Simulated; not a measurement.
# SmSb2, PBE: a self-consistent calculation at fixed positions

Program: an electronic-structure code (development build), plane waves with its own PAW datasets. The cell is a known structure type with other elements put in, then strained and with its atoms displaced. It was generated, and needn't be a real material.

## Input

Lengths are in Å, energies in eV and positions fractional. Keys for the starting density, mixing and convergence are left out.

```yaml
crystal:
  lattice:
    - [2.097281, 3.605552, -0.068917]
    - [-2.105444, 3.610264, -0.062298]
    - [-0.008204, -0.093896, 5.202345]
  atoms:
    - { symbol: Sm, position: [0.021132, 0.971652, 0.991108] }
    - { symbol: Sb, position: [0.360196, 0.342817, 0.497301] }
    - { symbol: Sb, position: [0.665454, 0.690245, 0.496771] }
kpoints:
  mp_grid: { grid: [5, 5, 4], shift: [0.0, 0.5, 0.5] }
magnetization:
  spin_polarized: true
scf:
  occupations: { method: fermi_dirac }
hamiltonian:
  pseudopotentials: { kind: paw }
  xc: pbe
basis:
  ecutwfc: 420
```

## Result

- Free energy: -21210.2622 eV per cell, -7070.0874 eV per atom (its zero depends on the PAW datasets)
- Energy extrapolated to zero smearing: -21210.1329 eV per cell
- Valence electrons: 46
- k-points at the start of the run: 50
- Spin: collinear
- Total spin moment of the cell: about 6.0 μB

Electrons near each atom are the smooth valence density's integral over a sphere (radii in Å: Sm 1.40, Sb 1.40). The spheres may overlap, only waves up to 11 Å⁻¹ are summed, and the values aren't ionic charges. The spin moments are the program's own, from other spheres that don't overlap.

| Atom | Electrons | Spin moment, μB |
|---|---|---|
| Sm 1 | 13.77 | 5.83 |
| Sb 2 | 13.78 | -0.02 |
| Sb 3 | 13.78 | -0.02 |

Long-wave Fourier components of the smooth valence density, as its integral over the cell times exp(-iG·r), in electrons:

| h k l | d, Å | Re | Im |
|---|---|---|---|
| 0 0 1 | 5.200 | -11.9 | 0.26 |
| 0 1 0 | 3.635 | 0.71 | 2.83 |
| 1 0 0 | 3.627 | -1.58 | -0.41 |
| 1 1 0 | 3.606 | 0.92 | 2.21 |
| 1 1 -1 | 3.015 | 16.9 | -1.76 |
| 1 0 -1 | 3.005 | 18.8 | -2.66 |
| 0 1 -1 | 3.001 | 16.8 | 0.08 |
| 0 1 1 | 2.958 | 16.5 | 1.33 |
| 1 0 1 | 2.946 | 18.6 | -1.28 |
| 1 1 1 | 2.914 | 16.3 | -0.45 |
| 0 0 2 | 2.600 | 23.0 | 1.42 |
| 1 1 -2 | 2.146 | 0.16 | 0.89 |
| 1 0 -2 | 2.135 | -1.48 | -0.56 |
| 0 1 -2 | 2.130 | 0.14 | 1.18 |

This state isn't known to be the ground state. An open f shell has many self-consistent states, and a run often ends in a higher one.
